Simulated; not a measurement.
# Pb2Ag2Br2Au2, a composed functional: a self-consistent calculation at fixed positions

Program: an electronic-structure code (development build), plane waves with its own PAW datasets. The cell is a known structure type with other elements put in, at an estimated volume. It was generated, and needn't be a real material.

## Input

Lengths are in Å, energies in eV and positions fractional. Keys for the starting density, mixing and convergence are left out.

```yaml
crystal:
  lattice:
    - [4.183431, 0.0, 0.0]
    - [0.0, 4.183431, 0.0]
    - [0.0, 0.0, 11.632901]
  atoms:
    - { symbol: Pb, position: [0.25, 0.25, 0.8912] }
    - { symbol: Pb, position: [0.75, 0.75, 0.1088] }
    - { symbol: Ag, position: [0.25, 0.25, 0.3447] }
    - { symbol: Ag, position: [0.75, 0.75, 0.6553] }
    - { symbol: Br, position: [0.25, 0.25, 0.596] }
    - { symbol: Br, position: [0.75, 0.75, 0.404] }
    - { symbol: Au, position: [0.75, 0.25, 0.0] }
    - { symbol: Au, position: [0.25, 0.75, 0.0] }
kpoints:
  mp_grid: { grid: [4, 4, 2], shift: [0.0, 0.0, 0.5] }
magnetization:
  spin_polarized: false
scf:
  occupations: { method: fermi_dirac }
  lower_state_search: "off"
hamiltonian:
  pseudopotentials: { kind: paw }
  xc: { exchange: r2scan, correlation: pbe }
basis:
  ecutwfc: 500
```

## Result

- Free energy: -70948.3796 eV per cell, -8868.5474 eV per atom (its zero depends on the PAW datasets)
- Energy extrapolated to zero smearing: -70948.3604 eV per cell
- Valence electrons: 118
- k-points at the start of the run: 6
- Spin: not polarised

Electrons near each atom are the smooth valence density's integral over a sphere (radii in Å: Pb 1.40, Ag 1.40, Br 1.40, Au 1.40). The spheres may overlap, only waves up to 11 Å⁻¹ are summed, and the values aren't ionic charges.

| Atom | Electrons |
|---|---|
| Pb 1 | 12.63 |
| Pb 2 | 12.63 |
| Ag 3 | 17.76 |
| Ag 4 | 17.76 |
| Br 5 | 6.07 |
| Br 6 | 6.07 |
| Au 7 | 18.54 |
| Au 8 | 18.54 |

Long-wave Fourier components of the smooth valence density, as its integral over the cell times exp(-iG·r), in electrons:

| h k l | d, Å | Re | Im |
|---|---|---|---|
| 0 0 1 | 11.633 | 25.7 | 0.00 |
| 0 0 2 | 5.816 | 29.2 | 0.00 |
| 0 1 1 | 3.937 | -7.71 | 0.00 |
| 0 1 -1 | 3.937 | 7.71 | 0.00 |
| 1 0 1 | 3.937 | -7.71 | 0.00 |
| 1 0 -1 | 3.937 | 7.71 | 0.00 |
| 0 0 3 | 3.878 | 50.1 | 0.00 |
| 0 1 2 | 3.396 | 35.3 | 0.00 |
| 0 1 -2 | 3.396 | -35.3 | 0.00 |
| 1 0 2 | 3.396 | 35.3 | 0.00 |
| 1 0 -2 | 3.396 | -35.3 | 0.00 |
| 1 1 0 | 2.958 | -22.2 | 0.00 |
| 1 -1 0 | 2.958 | 22.2 | 0.00 |
| 0 0 4 | 2.908 | -12.7 | 0.00 |

This state isn't known to be the ground state.
